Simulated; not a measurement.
# BeTl, r2SCAN: a self-consistent calculation at fixed positions

Program: an electronic-structure code (development build), plane waves with its own PAW datasets. The cell is a known structure type with other elements put in, then strained and with its atoms displaced. It was generated, and needn't be a real material.

## Input

Lengths are in Å, energies in eV and positions fractional. Keys for the starting density, mixing and convergence are left out.

```yaml
crystal:
  lattice:
    - [3.408784, -0.013166, -0.001002]
    - [-0.013166, 3.42869, 0.007773]
    - [-0.001002, 0.007773, 3.407343]
  atoms:
    - { symbol: Be, position: [0.982094, 0.979115, 0.029995] }
    - { symbol: Tl, position: [0.524806, 0.506888, 0.514118] }
kpoints:
  mp_grid: { grid: [5, 5, 5], shift: [0.0, 0.5, 0.0] }
magnetization:
  spin_polarized: false
scf:
  occupations: { method: fermi_dirac }
  lower_state_search: "off"
hamiltonian:
  pseudopotentials: { kind: paw }
  xc: r2scan
basis:
  ecutwfc: 500
```

## Result

- Free energy: -11550.0928 eV per cell, -5775.0464 eV per atom (its zero depends on the PAW datasets)
- Energy extrapolated to zero smearing: -11550.0801 eV per cell
- Valence electrons: 15
- k-points at the start of the run: 63
- Spin: not polarised

Electrons near each atom are the smooth valence density's integral over a sphere (radii in Å: Be 1.31, Tl 1.40). The spheres may overlap, only waves up to 11 Å⁻¹ are summed, and the values aren't ionic charges.

| Atom | Electrons |
|---|---|
| Be 1 | 1.29 |
| Tl 2 | 11.34 |

Long-wave Fourier components of the smooth valence density, as its integral over the cell times exp(-iG·r), in electrons:

| h k l | d, Å | Re | Im |
|---|---|---|---|
| 0 1 0 | 3.429 | -7.23 | 0.43 |
| 1 0 0 | 3.409 | -7.14 | 1.31 |
| 0 0 1 | 3.407 | -7.21 | 0.57 |
| 1 -1 0 | 2.427 | 5.37 | -0.59 |
| 0 1 1 | 2.422 | 5.34 | -0.70 |
| 0 1 -1 | 2.411 | 5.32 | 0.28 |
| 1 0 -1 | 2.410 | 5.31 | -0.30 |
| 1 0 1 | 2.409 | 5.17 | -1.26 |
| 1 1 0 | 2.408 | 5.21 | -0.98 |
| 1 -1 -1 | 1.980 | -3.78 | 0.09 |
| 1 -1 1 | 1.973 | -3.68 | 0.75 |
| 1 1 1 | 1.969 | -3.59 | 1.06 |
| 1 1 -1 | 1.964 | -3.71 | 0.40 |
| 0 2 0 | 1.714 | 2.67 | -0.25 |

This state isn't known to be the ground state.
